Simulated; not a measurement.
# Mo6Al6B6, PBE: a self-consistent calculation at fixed positions

Program: an electronic-structure code (development build), plane waves with its own PAW datasets. The cell is a slab in vacuum. It was generated, and needn't be a real material.

## Input

Lengths are in Å, energies in eV and positions fractional. Keys for the starting density, mixing and convergence are left out.

```yaml
crystal:
  lattice:
    - [7.734669, 0.0, 0.0]
    - [0.648118, -3.091214, 0.0]
    - [0.0, 0.0, 17.442251]
  atoms:
    - { symbol: Mo, position: [0.05021, 0.473376, 0.12361] }
    - { symbol: Mo, position: [0.90512, 0.55604, 0.270214] }
    - { symbol: Mo, position: [0.722476, 0.636812, 0.436147] }
    - { symbol: Mo, position: [0.66698, 0.634001, 0.142294] }
    - { symbol: Mo, position: [0.508411, 0.740025, 0.302853] }
    - { symbol: Mo, position: [0.345316, 0.821692, 0.460033] }
    - { symbol: Al, position: [0.573239, 0.238024, 0.028463] }
    - { symbol: Al, position: [0.421163, 0.257699, 0.189034] }
    - { symbol: Al, position: [0.246963, 0.315707, 0.34037] }
    - { symbol: Al, position: [0.31522, 0.831788, 0.072346] }
    - { symbol: Al, position: [0.139635, 0.973215, 0.236156] }
    - { symbol: Al, position: [0.976873, 0.028777, 0.387758] }
    - { symbol: B, position: [0.059022, 0.004405, 0.027872] }
    - { symbol: B, position: [0.887871, 0.082356, 0.179243] }
    - { symbol: B, position: [0.709293, 0.163984, 0.344088] }
    - { symbol: B, position: [0.850508, 0.069144, 0.079764] }
    - { symbol: B, position: [0.69263, 0.151697, 0.241017] }
    - { symbol: B, position: [0.516451, 0.207255, 0.406378] }
kpoints:
  mp_grid: { grid: [3, 6, 1], shift: [0.5, 0.5, 0.0] }
magnetization:
  spin_polarized: false
scf:
  occupations: { method: fermi_dirac }
  lower_state_search: "off"
hamiltonian:
  pseudopotentials: { kind: paw }
  xc: pbe
basis:
  ecutwfc: 420
```

## Result

- Free energy: -33892.0487 eV per cell, -1882.8916 eV per atom (its zero depends on the PAW datasets)
- Energy extrapolated to zero smearing: -33891.8799 eV per cell
- Valence electrons: 120
- k-points at the start of the run: 9
- Spin: not polarised

Electrons near each atom are the smooth valence density's integral over a sphere (radii in Å: Mo 1.40, Al 1.40, B 1.15). The spheres may overlap, only waves up to 11 Å⁻¹ are summed, and the values aren't ionic charges.

| Atom | Electrons |
|---|---|
| Mo 1 | 13.20 |
| Mo 2 | 13.28 |
| Mo 3 | 12.83 |
| Mo 4 | 13.11 |
| Mo 5 | 13.10 |
| Mo 6 | 12.59 |
| Al 7 | 2.18 |
| Al 8 | 2.68 |
| Al 9 | 2.68 |
| Al 10 | 2.42 |
| Al 11 | 2.99 |
| Al 12 | 2.51 |
| B 13 | 2.71 |
| B 14 | 3.60 |
| B 15 | 3.37 |
| B 16 | 3.14 |
| B 17 | 3.35 |
| B 18 | 3.23 |

Long-wave Fourier components of the smooth valence density, as the integral over the cell of the density times exp(-iG·r), in electrons:

| h k l | d, Å | Re | Im |
|---|---|---|---|
| 0 0 1 | 17.442 | -7.93 | -78.8 |
| 0 0 2 | 8.721 | -6.48 | 0.36 |
| 1 0 0 | 7.570 | -5.06 | 18.9 |
| 1 0 1 | 6.944 | 35.3 | 1.45 |
| 1 0 -1 | 6.944 | 0.70 | 0.89 |
| 0 0 3 | 5.814 | -12.0 | -21.3 |
| 1 0 2 | 5.717 | -5.13 | -27.4 |
| 1 0 -2 | 5.717 | -6.43 | 6.19 |
| 1 0 3 | 4.611 | -3.15 | 2.32 |
| 1 0 -3 | 4.611 | -2.58 | -4.39 |
| 0 0 4 | 4.361 | -4.12 | 6.48 |
| 2 0 0 | 3.785 | 3.94 | -0.44 |
| 1 0 4 | 3.779 | -5.49 | -9.40 |
| 1 0 -4 | 3.779 | 1.01 | -0.71 |

This state isn't known to be the ground state.
